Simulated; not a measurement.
# BrSe6AuP2, a composed functional: a self-consistent calculation at fixed positions

Program: an electronic-structure code (development build), plane waves with its own PAW datasets. The cell is a known structure type with other elements put in, then strained and with its atoms displaced. It was generated, and needn't be a real material.

## Input

Lengths are in Å, energies in eV and positions fractional. Keys for the starting density, mixing and convergence are left out.

```yaml
crystal:
  lattice:
    - [6.477561, 0.029773, 0.057627]
    - [3.212905, -5.643531, 0.082833]
    - [2.003441, 0.075009, -6.872663]
  atoms:
    - { symbol: Br, position: [0.306725, 0.364439, 0.006889] }
    - { symbol: Se, position: [0.378176, 0.646359, 0.751295] }
    - { symbol: Se, position: [0.925838, 0.660267, 0.262662] }
    - { symbol: Au, position: [0.642053, 0.698281, 0.001307] }
    - { symbol: Se, position: [0.724022, 0.066043, 0.735733] }
    - { symbol: Se, position: [0.204531, 0.064313, 0.265686] }
    - { symbol: P, position: [0.057885, 0.015136, 0.791929] }
    - { symbol: P, position: [0.932021, 0.026276, 0.161437] }
    - { symbol: Se, position: [0.561951, 0.34295, 0.267102] }
    - { symbol: Se, position: [0.134857, 0.293124, 0.733042] }
kpoints:
  mp_grid: { grid: [2, 2, 2], shift: [0, 0, 0] }
magnetization:
  spin_polarized: false
scf:
  occupations: { method: fermi_dirac, width: 0.0196 }
hamiltonian:
  pseudopotentials: { kind: paw }
  xc:
    exchange: pbe
    correlation: pbe
    exx: { coeff: 0.255, omega: 0.293 }
basis:
  ecutwfc: 420
```

## Result

The hybrid ran on the mesh above. Its free energy and density were then corrected to a 4×3×3 mesh, by adding the change that a PBE run showed between the two meshes.

- Free energy: -50268.3180 eV per cell, -5026.8318 eV per atom (its zero depends on the PAW datasets)
- Valence electrons: 132
- k-points at the start of the run: 8
- Spin: not polarised

Electrons near each atom are the smooth valence density's integral over a sphere (radii in Å: Br 1.40, Se 1.40, Au 1.40, P 1.39). The spheres may overlap, only waves up to 11 Å⁻¹ are summed, and the values aren't ionic charges.

| Atom | Electrons |
|---|---|
| Br 1 | 6.09 |
| Se 2 | 14.97 |
| Se 3 | 14.82 |
| Au 4 | 17.61 |
| Se 5 | 15.03 |
| Se 6 | 14.97 |
| P 7 | 5.09 |
| P 8 | 4.65 |
| Se 9 | 14.95 |
| Se 10 | 15.15 |

Long-wave Fourier components of the smooth valence density, as its integral over the cell times exp(-iG·r), in electrons:

| h k l | d, Å | Re | Im |
|---|---|---|---|
| 0 0 1 | 6.889 | 19.2 | 0.15 |
| 0 1 0 | 5.657 | -3.29 | -2.88 |
| 1 0 0 | 5.469 | -5.09 | -0.11 |
| 1 1 0 | 5.452 | -1.97 | -3.37 |
| 1 0 1 | 4.916 | -3.45 | 2.35 |
| 1 1 1 | 4.847 | -9.08 | -2.61 |
| 0 1 -1 | 4.414 | -8.31 | 10.0 |
| 0 1 1 | 4.332 | -3.72 | 16.4 |
| 1 1 -1 | 3.868 | -4.73 | -15.2 |
| 1 0 -1 | 3.845 | -14.8 | 12.9 |
| 0 0 2 | 3.445 | -55.5 | 0.89 |
| 1 0 2 | 3.306 | -9.98 | 11.9 |
| 1 1 2 | 3.268 | -11.1 | -10.9 |
| 1 -1 0 | 3.232 | 25.1 | 5.09 |

This state isn't known to be the ground state.
